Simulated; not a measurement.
# Rb2Zr2CrSe6, PBE: a self-consistent calculation at fixed positions

Program: an electronic-structure code (development build), plane waves with its own PAW datasets. The cell is a crystal's, with a point defect. It was generated, and needn't be a real material.

## Input

Lengths are in Å, energies in eV and positions fractional. Keys for the starting density, mixing and convergence are left out.

```yaml
crystal:
  lattice:
    - [3.952043, 0.002802, -0.000458]
    - [1.970336, -8.043476, 0.014375]
    - [0.001199, 0.018835, -10.367935]
  atoms:
    - { symbol: Rb, position: [0.75008, 0.514697, 0.748066] }
    - { symbol: Rb, position: [0.256374, 0.493401, 0.244965] }
    - { symbol: Zr, position: [0.020185, 0.99478, 0.000145] }
    - { symbol: Zr, position: [0.00117, 0.00322, 0.496918] }
    - { symbol: Cr, position: [0.477276, 0.071036, 0.754796] }
    - { symbol: Se, position: [0.38948, 0.215778, 0.954562] }
    - { symbol: Se, position: [0.610329, 0.770717, 0.452245] }
    - { symbol: Se, position: [0.608848, 0.778842, 0.052492] }
    - { symbol: Se, position: [0.390784, 0.227134, 0.549004] }
    - { symbol: Se, position: [0.057518, 0.883448, 0.750374] }
    - { symbol: Se, position: [0.92757, 0.120212, 0.25195] }
kpoints:
  mp_grid: { grid: [5, 3, 2], shift: [0.5, 0.0, 0.5] }
magnetization:
  spin_polarized: false
scf:
  occupations: { method: fermi_dirac }
  lower_state_search: "off"
hamiltonian:
  pseudopotentials: { kind: paw }
  xc: pbe
basis:
  ecutwfc: 420
```

## Result

- Free energy: -51105.7391 eV per cell, -4645.9763 eV per atom (its zero depends on the PAW datasets)
- Energy extrapolated to zero smearing: -51105.5743 eV per cell
- Valence electrons: 152
- k-points at the start of the run: 15
- Spin: not polarised

Electrons near each atom are the smooth valence density's integral over a sphere (radii in Å: Rb 1.40, Zr 1.40, Cr 1.40, Se 1.40). The spheres may overlap, only waves up to 11 Å⁻¹ are summed, and the values aren't ionic charges.

| Atom | Electrons |
|---|---|
| Rb 1 | 7.46 |
| Rb 2 | 7.46 |
| Zr 3 | 9.95 |
| Zr 4 | 9.88 |
| Cr 5 | 13.36 |
| Se 6 | 15.18 |
| Se 7 | 14.99 |
| Se 8 | 15.04 |
| Se 9 | 15.11 |
| Se 10 | 15.16 |
| Se 11 | 14.97 |

Long-wave Fourier components of the smooth valence density, as its integral over the cell times exp(-iG·r), in electrons:

| h k l | d, Å | Re | Im |
|---|---|---|---|
| 0 0 1 | 10.368 | 0.36 | 12.5 |
| 0 1 0 | 8.045 | 49.8 | -5.16 |
| 0 1 -1 | 6.367 | -0.25 | -11.1 |
| 0 1 1 | 6.345 | 3.82 | 11.7 |
| 0 0 2 | 5.184 | 10.7 | -0.28 |
| 0 1 -2 | 4.365 | 5.15 | 2.96 |
| 0 1 2 | 4.350 | 6.05 | 6.33 |
| 0 2 0 | 4.022 | -12.9 | -10.1 |
| 1 0 0 | 3.839 | -11.9 | -1.38 |
| 1 1 0 | 3.837 | -10.3 | 2.52 |
| 0 2 -1 | 3.755 | 11.4 | -7.31 |
| 0 2 1 | 3.745 | -8.79 | 7.77 |
| 1 0 1 | 3.602 | 9.72 | -10.9 |
| 1 0 -1 | 3.599 | -10.6 | 7.98 |

This state isn't known to be the ground state.
